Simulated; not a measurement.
# Se4Ho2, r2SCAN: a self-consistent calculation at fixed positions

Program: an electronic-structure code (development build), plane waves with its own PAW datasets. The cell is a known structure type with other elements put in, at an estimated volume. It was generated, and needn't be a real material.

## Input

Lengths are in Å, energies in eV and positions fractional. Keys for the starting density, mixing and convergence are left out.

```yaml
crystal:
  lattice:
    - [4.102608, 0.0, 0.0]
    - [0.0, 4.102608, 0.0]
    - [0.0, 0.0, 8.382501]
  atoms:
    - { symbol: Se, position: [0.0, 0.0, 0.0] }
    - { symbol: Se, position: [0.5, 0.5, 0.0] }
    - { symbol: Se, position: [0.5, 0.0, 0.63] }
    - { symbol: Se, position: [0.0, 0.5, 0.37] }
    - { symbol: Ho, position: [0.5, 0.0, 0.27] }
    - { symbol: Ho, position: [0.0, 0.5, 0.73] }
kpoints:
  mp_grid: { grid: [5, 5, 2], shift: [0.0, 0.0, 0.0] }
magnetization:
  spin_polarized: false
scf:
  occupations: { method: fermi_dirac }
  lower_state_search: standard
hamiltonian:
  pseudopotentials: { kind: paw }
  xc: r2scan
basis:
  ecutwfc: 500
```

## Result

- Free energy: -44578.3887 eV per cell, -7429.7315 eV per atom (its zero depends on the PAW datasets)
- Energy extrapolated to zero smearing: -44578.0195 eV per cell
- Valence electrons: 106
- k-points at the start of the run: 26 (the crystal's symmetry wasn't imposed)
- Spin: not polarised

Electrons near each atom are the smooth valence density's integral over a sphere (radii in Å: Se 1.40, Ho 1.40). The spheres may overlap, only waves up to 11 Å⁻¹ are summed, and the values aren't ionic charges.

| Atom | Electrons |
|---|---|
| Se 1 | 14.95 |
| Se 2 | 14.95 |
| Se 3 | 15.09 |
| Se 4 | 15.09 |
| Ho 5 | 18.80 |
| Ho 6 | 18.80 |

Long-wave Fourier components of the smooth valence density, as the integral over the cell of the density times exp(-iG·r), in electrons:

| h k l | d, Å | Re | Im |
|---|---|---|---|
| 0 0 1 | 8.383 | 4.51 | 0.00 |
| 0 0 2 | 4.191 | -7.29 | 0.00 |
| 0 1 1 | 3.685 | 0.00 | -12.2 |
| 0 1 -1 | 3.685 | 0.00 | 12.2 |
| 1 0 1 | 3.685 | 0.00 | 12.2 |
| 1 0 -1 | 3.685 | 0.00 | -12.2 |
| 0 1 2 | 2.932 | -0.01 | -14.9 |
| 0 1 -2 | 2.932 | -0.01 | 14.9 |
| 1 0 2 | 2.932 | -0.01 | 14.9 |
| 1 0 -2 | 2.932 | -0.01 | -14.9 |
| 1 1 0 | 2.901 | -26.5 | 0.00 |
| 1 -1 0 | 2.901 | -26.5 | 0.00 |
| 0 0 3 | 2.794 | 45.9 | 0.00 |
| 1 1 1 | 2.741 | 37.7 | 0.00 |

This state isn't known to be the ground state. Spin polarisation was switched off, and a magnetic state may lie much lower.
